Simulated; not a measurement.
# As6V8, r2SCAN: a self-consistent calculation at fixed positions

Program: an electronic-structure code (development build), plane waves with its own PAW datasets. The cell is a slab in vacuum. It was generated, and needn't be a real material.

## Input

Lengths are in Å, energies in eV and positions fractional. Keys for the starting density, mixing and convergence are left out.

```yaml
crystal:
  lattice:
    - [6.939459, 0.0, 0.0]
    - [-1.064574, -3.345106, 0.0]
    - [0.0, 0.0, 20.770915]
  atoms:
    - { symbol: As, position: [0.230309, 0.200847, 0.289267] }
    - { symbol: As, position: [0.883253, 0.953409, 0.083645] }
    - { symbol: V, position: [0.151765, 0.221466, 0.406955] }
    - { symbol: As, position: [0.73217, 0.936555, 0.25545] }
    - { symbol: As, position: [0.397505, 0.24074, 0.115465] }
    - { symbol: V, position: [0.065856, 0.099816, 0.187705] }
    - { symbol: V, position: [0.975645, 0.566971, 0.283174] }
    - { symbol: V, position: [0.148933, 0.624053, 0.076357] }
    - { symbol: V, position: [0.550636, 0.395494, 0.325176] }
    - { symbol: V, position: [0.60206, 0.813553, 0.040863] }
    - { symbol: As, position: [0.863652, 0.534694, 0.399231] }
    - { symbol: As, position: [0.419985, 0.851019, 0.412462] }
    - { symbol: V, position: [0.368608, 0.799358, 0.214194] }
    - { symbol: V, position: [0.726125, 0.408953, 0.15449] }
kpoints:
  mp_grid: { grid: [3, 5, 1], shift: [0.5, 0.0, 0.0] }
magnetization:
  spin_polarized: false
scf:
  occupations: { method: fermi_dirac }
  lower_state_search: "off"
hamiltonian:
  pseudopotentials: { kind: paw }
  xc: r2scan
basis:
  ecutwfc: 500
```

## Result

- Free energy: -52523.2394 eV per cell, -3751.6600 eV per atom (its zero depends on the PAW datasets)
- Energy extrapolated to zero smearing: -52522.9915 eV per cell
- Valence electrons: 194
- k-points at the start of the run: 8
- Spin: not polarised

Electrons near each atom are the smooth valence density's integral over a sphere (radii in Å: As 1.40, V 1.40). The spheres may overlap, only waves up to 11 Å⁻¹ are summed, and the values aren't ionic charges.

| Atom | Electrons |
|---|---|
| As 1 | 14.85 |
| As 2 | 14.90 |
| V 3 | 12.08 |
| As 4 | 14.55 |
| As 5 | 14.52 |
| V 6 | 12.45 |
| V 7 | 12.53 |
| V 8 | 12.11 |
| V 9 | 12.36 |
| V 10 | 12.23 |
| As 11 | 14.10 |
| As 12 | 14.12 |
| V 13 | 12.25 |
| V 14 | 12.29 |

Long-wave Fourier components of the smooth valence density, as its integral over the cell times exp(-iG·r), in electrons:

| h k l | d, Å | Re | Im |
|---|---|---|---|
| 0 0 1 | 20.771 | 14.8 | -138 |
| 0 0 2 | 10.386 | -27.7 | -7.95 |
| 0 0 3 | 6.924 | 9.17 | -37.0 |
| 1 0 0 | 6.613 | 2.23 | -3.48 |
| 1 0 1 | 6.301 | -4.90 | 5.17 |
| 1 0 -1 | 6.301 | 2.56 | 12.5 |
| 1 0 2 | 5.578 | 1.33 | 1.23 |
| 1 0 -2 | 5.578 | -9.90 | 3.20 |
| 0 0 4 | 5.193 | -20.5 | -12.4 |
| 1 0 3 | 4.782 | -4.65 | 5.42 |
| 1 0 -3 | 4.782 | -0.39 | 3.23 |
| 0 0 5 | 4.154 | -2.14 | -27.4 |
| 1 0 4 | 4.084 | 7.45 | 3.59 |
| 1 0 -4 | 4.084 | -6.79 | 4.02 |

This state isn't known to be the ground state.
